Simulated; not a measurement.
# Al2Er, a composed functional: a self-consistent calculation at fixed positions

Program: an electronic-structure code (development build), plane waves with its own PAW datasets. The cell is a known structure type with other elements put in, at an estimated volume. It was generated, and needn't be a real material.

## Input

Lengths are in Å, energies in eV and positions fractional. Keys for the starting density, mixing and convergence are left out.

```yaml
crystal:
  lattice:
    - [2.110475, 3.655448, 0.0]
    - [-2.110475, 3.655448, 0.0]
    - [0.0, 0.0, 3.033091]
  atoms:
    - { symbol: Al, position: [0.3333, 0.3334, 0.5] }
    - { symbol: Al, position: [0.6666, 0.6667, 0.5] }
    - { symbol: Er, position: [0.0, 0.0, 0.0] }
kpoints:
  mp_grid: { grid: [5, 5, 6], shift: [0.0, 0.0, 0.5] }
magnetization:
  spin_polarized: false
scf:
  occupations: { method: fermi_dirac, width: 0.099 }
  lower_state_search: standard
hamiltonian:
  pseudopotentials: { kind: paw }
  xc: { exchange: r2scan, correlation: pbesol }
basis:
  ecutwfc: 500
```

## Result

- Free energy: -13192.9941 eV per cell, -4397.6647 eV per atom (its zero depends on the PAW datasets)
- Energy extrapolated to zero smearing: -13192.8470 eV per cell
- Valence electrons: 28
- k-points at the start of the run: 75 (the crystal's symmetry wasn't imposed)
- Spin: not polarised

Electrons near each atom are the smooth valence density's integral over a sphere (radii in Å: Al 1.40, Er 1.40). The spheres may overlap, only waves up to 11 Å⁻¹ are summed, and the values aren't ionic charges.

| Atom | Electrons |
|---|---|
| Al 1 | 2.62 |
| Al 2 | 2.62 |
| Er 3 | 20.41 |

Long-wave Fourier components of the smooth valence density, as its integral over the cell times exp(-iG·r), in electrons:

| h k l | d, Å | Re | Im |
|---|---|---|---|
| 0 1 0 | 3.655 | 15.3 | 0.00 |
| 1 0 0 | 3.655 | 15.3 | 0.00 |
| 1 1 0 | 3.655 | 15.3 | 0.00 |
| 0 0 1 | 3.033 | 13.4 | 0.00 |
| 0 1 1 | 2.334 | 11.9 | 0.00 |
| 0 1 -1 | 2.334 | 11.9 | 0.00 |
| 1 0 1 | 2.334 | 11.9 | 0.00 |
| 1 0 -1 | 2.334 | 11.9 | 0.00 |
| 1 1 1 | 2.334 | 11.9 | 0.00 |
| 1 1 -1 | 2.334 | 11.9 | 0.00 |
| 1 -1 0 | 2.111 | 10.5 | 0.00 |
| 1 2 0 | 2.111 | 10.5 | 0.00 |
| 2 1 0 | 2.111 | 10.5 | 0.00 |
| 0 2 0 | 1.828 | 9.42 | 0.00 |

This state isn't known to be the ground state.
